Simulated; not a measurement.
# Pd2Th4, r2SCAN0: a self-consistent calculation at fixed positions

Program: an electronic-structure code (development build), plane waves with its own PAW datasets. The cell matches entry 2310191 of the Crystallography Open Database, at 0.986 times its volume per atom.

## Input

Lengths are in Å, energies in eV and positions fractional. Keys for the starting density, mixing and convergence are left out.

```yaml
crystal:
  lattice:
    - [-3.64763835, 3.64763835, 2.95095435]
    - [3.64763835, -3.64763835, 2.95095435]
    - [3.64763835, 3.64763835, -2.95095435]
  atoms:
    - { symbol: Pd, position: [0.25, 0.25, 0.0], spin: 1.0 }
    - { symbol: Pd, position: [0.75, 0.75, 0.0], spin: 1.0 }
    - { symbol: Th, position: [0.66, 0.16, 0.82], spin: 0.0 }
    - { symbol: Th, position: [0.16, 0.34, 0.5], spin: 0.0 }
    - { symbol: Th, position: [0.34, 0.84, 0.18], spin: 0.0 }
    - { symbol: Th, position: [0.84, 0.66, 0.5], spin: 0.0 }
kpoints:
  mp_grid: { grid: [4, 4, 4], shift: [0, 0, 0] }
magnetization:
  spin_polarized: true
scf:
  occupations: { method: methfessel_paxton, width: 0.0606 }
hamiltonian:
  pseudopotentials: { kind: paw }
  xc: r2scan0
basis:
  ecutwfc: 500
```

## Result

- Free energy: -66936.9366 eV per cell, -11156.1561 eV per atom (its zero depends on the PAW datasets)
- Energy extrapolated to zero smearing: -66936.9365 eV per cell
- Valence electrons: 84
- k-points at the start of the run: 13
- Spin: collinear
- Total spin moment of the cell: about -0.2 μB

Electrons near each atom are the smooth valence density's integral over a sphere (radii in Å: Pd 1.40, Th 1.40). The spheres may overlap, only waves up to 11 Å⁻¹ are summed, and the values aren't ionic charges. The spin moments are the program's own, from other spheres that don't overlap.

| Atom | Electrons | Spin moment, μB |
|---|---|---|
| Pd 1 | 17.49 | 0.00 |
| Pd 2 | 17.49 | 0.00 |
| Th 3 | 8.53 | -0.01 |
| Th 4 | 8.53 | -0.01 |
| Th 5 | 8.53 | -0.01 |
| Th 6 | 8.53 | -0.01 |

Long-wave Fourier components of the smooth valence density, as its integral over the cell times exp(-iG·r), in electrons:

| h k l | d, Å | Re | Im |
|---|---|---|---|
| 1 -1 0 | 5.159 | 21.8 | 0.00 |
| 0 0 1 | 5.159 | 21.8 | 0.00 |
| 1 -1 -1 | 3.648 | 17.8 | 0.00 |
| 1 -1 1 | 3.648 | 17.8 | 0.00 |
| 1 1 -1 | 2.951 | -8.80 | 0.00 |
| 0 1 1 | 2.855 | 10.0 | 0.00 |
| 0 1 -2 | 2.855 | -10.0 | 0.00 |
| 1 0 -2 | 2.855 | 10.0 | 0.00 |
| 1 -2 0 | 2.855 | -10.0 | 0.00 |
| 1 -2 1 | 2.855 | 10.0 | 0.00 |
| 2 -1 0 | 2.855 | 10.0 | 0.00 |
| 2 -1 -1 | 2.855 | -10.0 | 0.00 |
| 1 0 1 | 2.855 | -10.0 | 0.00 |
| 2 -2 0 | 2.579 | 22.3 | 0.00 |

This state isn't known to be the ground state.
